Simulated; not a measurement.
# Hg2Ti2O8, a composed functional: a self-consistent calculation at fixed positions

Program: an electronic-structure code (development build), plane waves with its own PAW datasets. The cell is a known structure type with other elements put in, at an estimated volume. It was generated, and needn't be a real material.

## Input

Lengths are in Å, energies in eV and positions fractional. Keys for the starting density, mixing and convergence are left out.

```yaml
crystal:
  lattice:
    - [0.0, 5.980104, 0.0]
    - [5.649694, -2.990052, 0.0]
    - [2.013801, 0.0, -4.707836]
  atoms:
    - { symbol: Hg, position: [0.5, 0.5, 0.0] }
    - { symbol: Hg, position: [0.0, 0.5, 0.5] }
    - { symbol: Ti, position: [0.1879, 0.0, 0.75] }
    - { symbol: Ti, position: [0.8121, 0.0, 0.25] }
    - { symbol: O, position: [0.1884, 0.1932, 0.9721] }
    - { symbol: O, position: [0.9952, 0.8068, 0.5279] }
    - { symbol: O, position: [0.8116, 0.8068, 0.0279] }
    - { symbol: O, position: [0.0048, 0.1932, 0.4721] }
    - { symbol: O, position: [0.4838, 0.232, 0.5255] }
    - { symbol: O, position: [0.2518, 0.768, 0.9745] }
    - { symbol: O, position: [0.5162, 0.768, 0.4745] }
    - { symbol: O, position: [0.7482, 0.232, 0.0255] }
kpoints:
  mp_grid: { grid: [4, 4, 4], shift: [0.0, 0.5, 0.5] }
magnetization:
  spin_polarized: false
scf:
  occupations: { method: cold, width: 0.2725 }
  lower_state_search: "off"
hamiltonian:
  pseudopotentials: { kind: paw }
  xc: { exchange: b88, correlation: vwn5 }
basis:
  ecutwfc: 420
```

## Result

- Free energy: -37565.9137 eV per cell, -3130.4928 eV per atom (its zero depends on the PAW datasets)
- Energy extrapolated to zero smearing: -37565.9318 eV per cell
- Valence electrons: 112
- k-points at the start of the run: 20
- Spin: not polarised

Electrons near each atom are the smooth valence density's integral over a sphere (radii in Å: Hg 1.40, Ti 1.40, O 0.95). The spheres may overlap, only waves up to 11 Å⁻¹ are summed, and the values aren't ionic charges.

| Atom | Electrons |
|---|---|
| Hg 1 | 18.54 |
| Hg 2 | 18.54 |
| Ti 3 | 12.61 |
| Ti 4 | 12.61 |
| O 5 | 5.67 |
| O 6 | 5.67 |
| O 7 | 5.67 |
| O 8 | 5.67 |
| O 9 | 5.59 |
| O 10 | 5.59 |
| O 11 | 5.59 |
| O 12 | 5.59 |

Long-wave Fourier components of the smooth valence density, as its integral over the cell times exp(-iG·r), in electrons:

| h k l | d, Å | Re | Im |
|---|---|---|---|
| 0 1 0 | 5.194 | -3.72 | 0.00 |
| 1 0 0 | 5.183 | 11.4 | 0.00 |
| 1 -1 0 | 5.183 | 11.4 | 0.00 |
| 1 0 1 | 3.885 | -6.64 | 0.00 |
| 1 -1 -1 | 3.885 | 6.64 | 0.00 |
| 1 0 -1 | 3.187 | -39.6 | 0.00 |
| 1 -1 1 | 3.187 | 39.6 | 0.00 |
| 1 1 1 | 3.040 | 38.2 | 0.00 |
| 1 -2 -1 | 3.040 | -38.2 | 0.00 |
| 1 1 0 | 2.997 | 8.70 | 0.00 |
| 1 -2 0 | 2.997 | 8.70 | 0.00 |
| 2 -1 0 | 2.990 | -29.4 | 0.00 |
| 0 2 0 | 2.597 | 6.94 | 0.00 |
| 2 0 0 | 2.591 | 14.7 | 0.00 |

This state isn't known to be the ground state.
